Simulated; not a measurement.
# Br2Tl6, LC-ωPBE: a self-consistent calculation at fixed positions

Program: an electronic-structure code (development build), plane waves with its own PAW datasets. The cell is a known structure type with other elements put in, then strained and with its atoms displaced. It was generated, and needn't be a real material.

## Input

Lengths are in Å, energies in eV and positions fractional. Keys for the starting density, mixing and convergence are left out.

```yaml
crystal:
  lattice:
    - [3.134489, 4.982147, 0.147592]
    - [3.300911, -5.086185, 0.008391]
    - [4.210595, -0.156088, -6.1851]
  atoms:
    - { symbol: Br, position: [0.096516, 0.848129, 0.997222] }
    - { symbol: Br, position: [0.850147, 0.142196, 0.991221] }
    - { symbol: Tl, position: [0.680089, 0.327673, 0.772497] }
    - { symbol: Tl, position: [0.645241, 0.300221, 0.23891] }
    - { symbol: Tl, position: [0.337473, 0.648613, 0.226749] }
    - { symbol: Tl, position: [0.314914, 0.641613, 0.828322] }
    - { symbol: Tl, position: [0.968697, 0.952278, 0.719523] }
    - { symbol: Tl, position: [0.030963, 0.020426, 0.239358] }
kpoints:
  mp_grid: { grid: [2, 2, 2], shift: [0, 0, 0] }
magnetization:
  spin_polarized: false
scf:
  occupations: { method: fermi_dirac }
hamiltonian:
  pseudopotentials: { kind: paw }
  xc: lc_wpbe
basis:
  ecutwfc: 420
```

## Result

The hybrid ran on the mesh above. Its free energy and density were then corrected to a 4×4×3 mesh, by adding the change that a PBE run showed between the two meshes.

- Free energy: -74158.2506 eV per cell, -9269.7813 eV per atom (its zero depends on the PAW datasets)
- Valence electrons: 92
- k-points at the start of the run: 8
- Spin: not polarised

Electrons near each atom are the smooth valence density's integral over a sphere (radii in Å: Br 1.40, Tl 1.40). The spheres may overlap, only waves up to 11 Å⁻¹ are summed, and the values aren't ionic charges.

| Atom | Electrons |
|---|---|
| Br 1 | 6.75 |
| Br 2 | 6.77 |
| Tl 3 | 11.44 |
| Tl 4 | 11.35 |
| Tl 5 | 11.32 |
| Tl 6 | 11.45 |
| Tl 7 | 11.46 |
| Tl 8 | 11.56 |

Long-wave Fourier components of the smooth valence density, as its integral over the cell times exp(-iG·r), in electrons:

| h k l | d, Å | Re | Im |
|---|---|---|---|
| 0 0 1 | 6.283 | 18.8 | -1.01 |
| 0 1 1 | 5.258 | -3.75 | 0.96 |
| 1 0 1 | 5.075 | -3.45 | 0.48 |
| 1 -1 0 | 5.031 | -1.29 | 0.05 |
| 0 1 0 | 4.786 | 5.25 | -0.64 |
| 1 0 0 | 4.740 | 6.78 | 0.41 |
| 1 -1 -1 | 3.983 | -6.60 | 4.24 |
| 1 -1 1 | 3.873 | -4.39 | 2.43 |
| 0 1 2 | 3.550 | 1.29 | -3.39 |
| 1 0 2 | 3.454 | 6.82 | -6.94 |
| 1 1 1 | 3.189 | 7.13 | 0.57 |
| 1 0 -1 | 3.149 | 4.67 | -4.93 |
| 0 0 2 | 3.142 | -32.6 | 1.71 |
| 0 1 -1 | 3.134 | 2.11 | 2.89 |

This state isn't known to be the ground state.
